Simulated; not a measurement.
# Se2Sc2, PBE: a self-consistent calculation at fixed positions

Program: an electronic-structure code (development build), plane waves with its own PAW datasets. The cell is strained, with displaced atoms. It was generated, and needn't be a real material.

## Input

Lengths are in Å, energies in eV and positions fractional. Keys for the starting density, mixing and convergence are left out.

```yaml
crystal:
  lattice:
    - [-2.643428, -0.012359, 2.642886]
    - [2.623717, 0.046214, 2.623175]
    - [0.058574, 5.408786, 0.033855]
  atoms:
    - { symbol: Se, position: [0.006111, 0.049319, 0.488953] }
    - { symbol: Se, position: [0.518021, 0.578345, 0.982673] }
    - { symbol: Sc, position: [0.96267, 0.030972, 0.023198] }
    - { symbol: Sc, position: [0.532024, 0.494937, 0.492246] }
kpoints:
  mp_grid: { grid: [5, 5, 4], shift: [0.0, 0.5, 0.0] }
magnetization:
  spin_polarized: false
scf:
  occupations: { method: fermi_dirac, width: 0.0753 }
  lower_state_search: "off"
hamiltonian:
  pseudopotentials: { kind: paw }
  xc: pbe
basis:
  ecutwfc: 420
```

## Result

- Free energy: -15215.2911 eV per cell, -3803.8228 eV per atom (its zero depends on the PAW datasets)
- Energy extrapolated to zero smearing: -15215.2684 eV per cell
- Valence electrons: 54
- k-points at the start of the run: 51
- Spin: not polarised

Electrons near each atom are the smooth valence density's integral over a sphere (radii in Å: Se 1.40, Sc 1.40). The spheres may overlap, only waves up to 11 Å⁻¹ are summed, and the values aren't ionic charges.

| Atom | Electrons |
|---|---|
| Se 1 | 15.43 |
| Se 2 | 15.41 |
| Sc 3 | 9.84 |
| Sc 4 | 9.81 |

Long-wave Fourier components of the smooth valence density, as the integral over the cell of the density times exp(-iG·r), in electrons:

| h k l | d, Å | Re | Im |
|---|---|---|---|
| 0 0 1 | 5.407 | -0.14 | -1.21 |
| 1 0 0 | 3.738 | 0.02 | 4.21 |
| 0 1 0 | 3.709 | 0.75 | 0.37 |
| 0 1 1 | 3.094 | -8.53 | 5.21 |
| 1 0 -1 | 3.084 | -9.59 | 4.50 |
| 1 0 1 | 3.066 | -9.33 | -0.72 |
| 0 1 -1 | 3.024 | -6.43 | 9.95 |
| 0 0 2 | 2.704 | 31.3 | 2.47 |
| 1 -1 0 | 2.633 | 29.4 | 7.38 |
| 1 1 0 | 2.633 | 28.7 | -9.75 |
| 1 -1 -1 | 2.388 | -0.74 | 4.82 |
| 1 1 1 | 2.379 | -0.78 | -1.78 |
| 1 1 -1 | 2.355 | -1.42 | -0.22 |
| 1 -1 1 | 2.347 | -0.63 | 3.51 |

This state isn't known to be the ground state.
